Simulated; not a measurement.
# Ga2W, PBE with spin-orbit coupling: a self-consistent calculation at fixed positions

Program: an electronic-structure code (development build), plane waves with its own PAW datasets. The cell is a known structure type with other elements put in, at an estimated volume. It was generated, and needn't be a real material.

## Input

Lengths are in Å, energies in eV and positions fractional. Keys for the starting density, mixing and convergence are left out.

```yaml
crystal:
  lattice:
    - [0.0, 3.35890814, 0.0]
    - [3.35890814, 0.0, 0.0]
    - [1.67945457, 1.67945457, -4.09171621]
  atoms:
    - { symbol: Ga, position: [0.3347, 0.3347, 0.3306] }
    - { symbol: Ga, position: [0.6653, 0.6653, 0.6694] }
    - { symbol: W, position: [0.0, 0.0, 0.0], spin: 1, spin_axis: [0.35498, 0.35498, -0.86486] }
kpoints:
  mp_grid: { grid: [6, 6, 5], shift: [0.5, 0.5, 0.0] }
magnetization:
  noncollinear: true
  spin_orbit: true
scf:
  occupations: { method: gaussian, width: 0.129 }
hamiltonian:
  pseudopotentials: { kind: paw_fr }
  xc: pbe
basis:
  ecutwfc: 420
```

## Result

- Free energy: -17974.7774 eV per cell, -5991.5925 eV per atom (its zero depends on the PAW datasets)
- Energy extrapolated to zero smearing: -17974.7661 eV per cell
- Valence electrons: 40
- k-points at the start of the run: 54
- Spin: spinor wavefunctions, with every site's spin moment under 0.01 μB

Electrons near each atom are the smooth valence density's integral over a sphere (radii in Å: Ga 1.40, W 1.40). The spheres may overlap, only waves up to 11 Å⁻¹ are summed, and the values aren't ionic charges.

| Atom | Electrons |
|---|---|
| Ga 1 | 12.39 |
| Ga 2 | 12.39 |
| W 3 | 12.47 |

Long-wave Fourier components of the smooth valence density, as its integral over the cell times exp(-iG·r), in electrons:

| h k l | d, Å | Re | Im |
|---|---|---|---|
| 0 0 1 | 4.092 | -0.44 | 0.00 |
| 0 1 1 | 3.107 | -1.78 | 0.00 |
| 1 0 1 | 3.107 | -1.78 | 0.00 |
| 0 1 0 | 3.107 | -1.78 | 0.00 |
| 1 0 0 | 3.107 | -1.78 | 0.00 |
| 1 -1 0 | 2.375 | 21.0 | 0.00 |
| 1 1 1 | 2.375 | 21.0 | 0.00 |
| 0 1 2 | 2.118 | 18.7 | 0.00 |
| 1 0 2 | 2.118 | 18.7 | 0.00 |
| 0 1 -1 | 2.118 | 18.7 | 0.00 |
| 1 0 -1 | 2.118 | 18.7 | 0.00 |
| 1 1 2 | 2.054 | -2.79 | 0.00 |
| 1 -1 1 | 2.054 | -2.79 | 0.00 |
| 1 -1 -1 | 2.054 | -2.79 | 0.00 |

This state isn't known to be the ground state.
